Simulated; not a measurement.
# Cu4Te2, PBE with spin-orbit coupling: a self-consistent calculation at fixed positions

Program: an electronic-structure code (development build), plane waves with its own PAW datasets. The cell is a known structure type with other elements put in, at an estimated volume. It was generated, and needn't be a real material.

## Input

Lengths are in Å, energies in eV and positions fractional. Keys for the starting density, mixing and convergence are left out.

```yaml
crystal:
  lattice:
    - [4.124553, 0.0, 0.0]
    - [0.0, 4.124553, 0.0]
    - [0.0, 0.0, 6.293433]
  atoms:
    - { symbol: Cu, position: [0.0, 0.0, 0.0] }
    - { symbol: Cu, position: [0.5, 0.5, 0.0] }
    - { symbol: Te, position: [0.5, 0.0, 0.7] }
    - { symbol: Te, position: [0.0, 0.5, 0.3] }
    - { symbol: Cu, position: [0.5, 0.0, 0.27] }
    - { symbol: Cu, position: [0.0, 0.5, 0.73] }
kpoints:
  mp_grid: { grid: [5, 5, 3], shift: [0.5, 0.5, 0.0] }
magnetization:
  noncollinear: true
  spin_orbit: true
scf:
  occupations: { method: fermi_dirac }
hamiltonian:
  pseudopotentials: { kind: paw_fr }
  xc: pbe
basis:
  ecutwfc: 420
```

## Result

- Free energy: -40467.1814 eV per cell, -6744.5302 eV per atom (its zero depends on the PAW datasets)
- Energy extrapolated to zero smearing: -40467.1621 eV per cell
- Valence electrons: 108
- k-points at the start of the run: 12
- Spin: spinor wavefunctions, with every site's spin moment under 0.01 μB

Electrons near each atom are the smooth valence density's integral over a sphere (radii in Å: Cu 1.40, Te 1.40). The spheres may overlap, only waves up to 11 Å⁻¹ are summed, and the values aren't ionic charges.

| Atom | Electrons |
|---|---|
| Cu 1 | 18.50 |
| Cu 2 | 18.50 |
| Te 3 | 14.16 |
| Te 4 | 14.16 |
| Cu 5 | 18.45 |
| Cu 6 | 18.45 |

Long-wave Fourier components of the smooth valence density, as the integral over the cell of the density times exp(-iG·r), in electrons:

| h k l | d, Å | Re | Im |
|---|---|---|---|
| 0 0 1 | 6.293 | 22.4 | 0.00 |
| 0 1 1 | 3.450 | 0.00 | -10.7 |
| 0 1 -1 | 3.450 | 0.00 | 10.7 |
| 1 0 1 | 3.450 | 0.00 | 10.7 |
| 1 0 -1 | 3.450 | 0.00 | -10.7 |
| 0 0 2 | 3.147 | -14.9 | 0.00 |
| 1 1 0 | 2.917 | -18.3 | 0.00 |
| 1 -1 0 | 2.917 | -18.3 | 0.00 |
| 1 1 1 | 2.646 | 35.9 | 0.00 |
| 1 1 -1 | 2.646 | 35.9 | 0.00 |
| 1 -1 1 | 2.646 | 35.9 | 0.00 |
| 1 -1 -1 | 2.646 | 35.9 | 0.00 |
| 0 1 2 | 2.502 | 0.00 | -2.66 |
| 0 1 -2 | 2.502 | 0.00 | 2.66 |

This state isn't known to be the ground state.
